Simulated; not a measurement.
# Te2Fe4Cl4O6, r2SCAN: a self-consistent calculation at fixed positions

Program: an electronic-structure code (development build), plane waves with its own PAW datasets. The cell is a known structure type with other elements put in, at an estimated volume. It was generated, and needn't be a real material.

## Input

Lengths are in Å, energies in eV and positions fractional. Keys for the starting density, mixing and convergence are left out.

```yaml
crystal:
  lattice:
    - [6.005438, 0.0, 0.0]
    - [0.781892, 6.070004, 0.0]
    - [2.728887, 2.463993, 6.510479]
  atoms:
    - { symbol: Te, position: [0.22714, 0.23982, 0.75794] }
    - { symbol: Te, position: [0.77286, 0.76018, 0.24206] }
    - { symbol: Fe, position: [0.71739, 0.55894, 0.73304], spin: 4.0 }
    - { symbol: Fe, position: [0.28261, 0.44106, 0.26696], spin: 4.0 }
    - { symbol: Fe, position: [0.27495, 0.82169, 0.53835], spin: -4.0 }
    - { symbol: Fe, position: [0.72505, 0.17831, 0.46165], spin: -4.0 }
    - { symbol: Cl, position: [0.14839, 0.07679, 0.24609] }
    - { symbol: Cl, position: [0.85161, 0.92321, 0.75391] }
    - { symbol: Cl, position: [0.69513, 0.30414, 0.08531] }
    - { symbol: Cl, position: [0.30487, 0.69586, 0.91469] }
    - { symbol: O, position: [0.5112, 0.3359, 0.7027] }
    - { symbol: O, position: [0.4888, 0.6641, 0.2973] }
    - { symbol: O, position: [0.3342, 0.1641, 0.5339] }
    - { symbol: O, position: [0.6658, 0.8359, 0.4661] }
    - { symbol: O, position: [0.0931, 0.5028, 0.6465] }
    - { symbol: O, position: [0.9069, 0.4972, 0.3535] }
kpoints:
  mp_grid: { grid: [3, 3, 3], shift: [0.0, 0.0, 0.5] }
magnetization:
  spin_polarized: true
scf:
  occupations: { method: fermi_dirac, width: 0.0441 }
hamiltonian:
  pseudopotentials: { kind: paw }
  xc: r2scan
basis:
  ecutwfc: 500
```

## Result

- Free energy: -39679.0240 eV per cell, -2479.9390 eV per atom (its zero depends on the PAW datasets)
- Energy extrapolated to zero smearing: -39679.0240 eV per cell
- Valence electrons: 160
- k-points at the start of the run: 14
- Spin: collinear
- Total spin moment of the cell: about 0.0 μB

Electrons near each atom are the smooth valence density's integral over a sphere (radii in Å: Te 1.40, Fe 1.40, Cl 1.28, O 0.95). The spheres may overlap, only waves up to 11 Å⁻¹ are summed, and the values aren't ionic charges. The spin moments are the program's own, from other spheres that don't overlap.

| Atom | Electrons | Spin moment, μB |
|---|---|---|
| Te 1 | 15.70 | 0.00 |
| Te 2 | 15.70 | 0.00 |
| Fe 3 | 15.15 | 3.38 |
| Fe 4 | 15.15 | 3.38 |
| Fe 5 | 15.16 | -3.39 |
| Fe 6 | 15.16 | -3.39 |
| Cl 7 | 6.31 | -0.03 |
| Cl 8 | 6.31 | -0.03 |
| Cl 9 | 6.31 | 0.04 |
| Cl 10 | 6.31 | 0.04 |
| O 11 | 5.94 | 0.02 |
| O 12 | 5.94 | 0.02 |
| O 13 | 5.92 | -0.03 |
| O 14 | 5.92 | -0.03 |
| O 15 | 5.92 | 0.00 |
| O 16 | 5.92 | 0.00 |

Long-wave Fourier components of the smooth valence density, as its integral over the cell times exp(-iG·r), in electrons:

| h k l | d, Å | Re | Im |
|---|---|---|---|
| 0 0 1 | 6.511 | -40.5 | 0.00 |
| 0 1 0 | 5.677 | -17.1 | 0.00 |
| 1 0 0 | 5.591 | -10.9 | 0.00 |
| 0 1 1 | 5.310 | 0.71 | 0.00 |
| 1 0 1 | 5.224 | 12.2 | 0.00 |
| 1 1 1 | 4.511 | 12.3 | 0.00 |
| 1 -1 0 | 4.003 | 14.0 | 0.00 |
| 1 1 0 | 3.964 | -6.85 | 0.00 |
| 0 1 -1 | 3.682 | -16.2 | 0.00 |
| 1 0 -1 | 3.663 | -0.55 | 0.00 |
| 1 1 2 | 3.496 | 31.6 | 0.00 |
| 1 -1 -1 | 3.414 | -3.94 | 0.00 |
| 1 -1 1 | 3.406 | 35.6 | 0.00 |
| 0 1 2 | 3.389 | 31.7 | 0.00 |

This state isn't known to be the ground state.
